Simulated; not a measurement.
# Pb4O2F2Cl2, a composed functional: a self-consistent calculation at fixed positions

Program: an electronic-structure code (development build), plane waves with its own PAW datasets. The cell is strained, with displaced atoms. It was generated, and needn't be a real material.

## Input

Lengths are in Å, energies in eV and positions fractional. Keys for the starting density, mixing and convergence are left out.

```yaml
crystal:
  lattice:
    - [-5.830379, -0.003975, 0.019828]
    - [-0.003975, -5.811136, -0.012355]
    - [-0.019747, 2.919111, 6.430353]
  atoms:
    - { symbol: Pb, position: [0.786629, 0.904797, 0.29287] }
    - { symbol: Pb, position: [0.206603, 0.409961, 0.289909] }
    - { symbol: Pb, position: [0.779042, 0.603496, 0.705034] }
    - { symbol: Pb, position: [0.20443, 0.12023, 0.703319] }
    - { symbol: O, position: [0.985597, 0.24846, 0.496644] }
    - { symbol: O, position: [0.018323, 0.734995, 0.495344] }
    - { symbol: F, position: [0.502254, 0.248024, 0.498351] }
    - { symbol: F, position: [0.499824, 0.748915, 0.495413] }
    - { symbol: Cl, position: [0.784138, 0.241082, 0.002877] }
    - { symbol: Cl, position: [0.224603, 0.742429, 0.006561] }
kpoints:
  mp_grid: { grid: [2, 2, 2], shift: [0, 0, 0] }
magnetization:
  spin_polarized: false
scf:
  occupations: { method: fermi_dirac }
hamiltonian:
  pseudopotentials: { kind: paw }
  xc: { exchange: pbesol, correlation: pbesol, exx: { coeff: 0.133 } }
basis:
  ecutwfc: 420
```

## Result

The hybrid ran on the mesh above. Its free energy and density were then corrected to a 3×4×3 mesh, by adding the change that a PBEsol run showed between the two meshes.

- Free energy: -51969.8807 eV per cell, -5196.9881 eV per atom (its zero depends on the PAW datasets)
- Valence electrons: 96
- k-points at the start of the run: 8
- Spin: not polarised

Electrons near each atom are the smooth valence density's integral over a sphere (radii in Å: Pb 1.40, O 0.95, F 0.96, Cl 1.28). The spheres may overlap, only waves up to 11 Å⁻¹ are summed, and the values aren't ionic charges.

| Atom | Electrons |
|---|---|
| Pb 1 | 11.82 |
| Pb 2 | 11.89 |
| Pb 3 | 11.81 |
| Pb 4 | 11.82 |
| O 5 | 5.65 |
| O 6 | 5.64 |
| F 7 | 6.67 |
| F 8 | 6.67 |
| Cl 9 | 6.16 |
| Cl 10 | 6.16 |

Long-wave Fourier components of the smooth valence density, as its integral over the cell times exp(-iG·r), in electrons:

| h k l | d, Å | Re | Im |
|---|---|---|---|
| 0 0 1 | 6.424 | -25.3 | -1.12 |
| 1 0 0 | 5.830 | 11.0 | 0.24 |
| 0 1 -1 | 5.303 | -0.86 | 0.62 |
| 0 1 0 | 5.286 | -1.32 | -0.59 |
| 1 0 1 | 4.332 | 1.02 | -0.60 |
| 1 0 -1 | 4.303 | 1.69 | 0.24 |
| 1 -1 1 | 3.926 | 13.7 | 3.21 |
| 1 1 0 | 3.924 | -11.4 | 0.59 |
| 1 1 -1 | 3.920 | -14.0 | 1.46 |
| 1 -1 0 | 3.908 | 10.9 | 3.01 |
| 0 1 -2 | 3.455 | 1.31 | 0.03 |
| 0 1 1 | 3.441 | 1.47 | -0.25 |
| 0 0 2 | 3.212 | 1.30 | -0.31 |
| 1 -1 2 | 2.978 | -34.6 | -2.31 |

This state isn't known to be the ground state.
